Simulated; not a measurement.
# AlF3Co, r2SCAN with spin-orbit coupling: a self-consistent calculation at fixed positions

Program: an electronic-structure code (development build), plane waves with its own PAW datasets. The cell is a known structure type with other elements put in, then strained and with its atoms displaced. It was generated, and needn't be a real material.

## Input

Lengths are in Å, energies in eV and positions fractional. Keys for the starting density, mixing and convergence are left out.

```yaml
crystal:
  lattice:
    - [3.486079, -0.044326, 0.038788]
    - [-0.044326, 3.714579, -0.023031]
    - [0.038788, -0.023031, 3.587893]
  atoms:
    - { symbol: Al, position: [0.01839, 0.032616, 0.027205] }
    - { symbol: F, position: [0.027519, 0.485578, 0.536161] }
    - { symbol: F, position: [0.478935, 0.974624, 0.477671] }
    - { symbol: F, position: [0.494016, 0.489793, 0.016648] }
    - { symbol: Co, position: [0.50335, 0.456803, 0.458227], spin: 3, spin_axis: [0.99986, -0.01271, 0.01112] }
kpoints:
  mp_grid: { grid: [5, 5, 5], shift: [0.5, 0.0, 0.5] }
magnetization:
  noncollinear: true
  spin_orbit: true
scf:
  occupations: { method: fermi_dirac }
hamiltonian:
  pseudopotentials: { kind: paw_fr }
  xc: r2scan
basis:
  ecutwfc: 500
```

## Result

- Free energy: -8094.7959 eV per cell, -1618.9592 eV per atom (its zero depends on the PAW datasets)
- Energy extrapolated to zero smearing: -8094.7797 eV per cell
- Valence electrons: 41
- k-points at the start of the run: 125
- Spin: spinor wavefunctions
- Total spin moment of the cell: about (-1.1, 0.0, 0.0) μB

Electrons near each atom are the smooth valence density's integral over a sphere (radii in Å: Al 1.40, F 0.96, Co 1.39). The spheres may overlap, only waves up to 11 Å⁻¹ are summed, and the values aren't ionic charges. The spin moments are the program's own, under a smooth weight round each atom that overlaps its neighbours', so an atom can show some of a neighbour's spin and they needn't add up to the total.

| Atom | Electrons | Spin moment (x, y, z), μB |
|---|---|---|
| Al 1 | 1.87 | 0.00, 0.00, 0.00 |
| F 2 | 6.94 | -0.17, 0.00, 0.00 |
| F 3 | 6.86 | -0.16, 0.00, 0.00 |
| F 4 | 7.00 | -0.17, 0.00, 0.00 |
| Co 5 | 19.61 | -0.97, 0.01, -0.01 |

Long-wave Fourier components of the smooth valence density, as its integral over the cell times exp(-iG·r), in electrons:

| h k l | d, Å | Re | Im |
|---|---|---|---|
| 0 1 0 | 3.713 | -18.2 | -3.80 |
| 0 0 1 | 3.587 | -17.9 | -3.76 |
| 1 0 0 | 3.485 | -18.4 | -1.73 |
| 0 1 -1 | 2.596 | 6.72 | 0.75 |
| 1 -1 0 | 2.573 | 6.50 | -2.02 |
| 0 1 1 | 2.564 | 5.34 | 3.92 |
| 1 0 1 | 2.527 | 6.63 | 6.34 |
| 1 1 0 | 2.511 | 6.55 | 2.35 |
| 1 0 -1 | 2.473 | 6.24 | -4.14 |
| 1 -1 1 | 2.115 | 2.03 | -1.77 |
| 1 -1 -1 | 2.067 | 3.92 | 4.75 |
| 1 1 1 | 2.064 | 3.22 | -4.38 |
| 1 1 -1 | 2.050 | 2.25 | 2.24 |
| 0 2 0 | 1.857 | 18.4 | 7.04 |

This state isn't known to be the ground state.
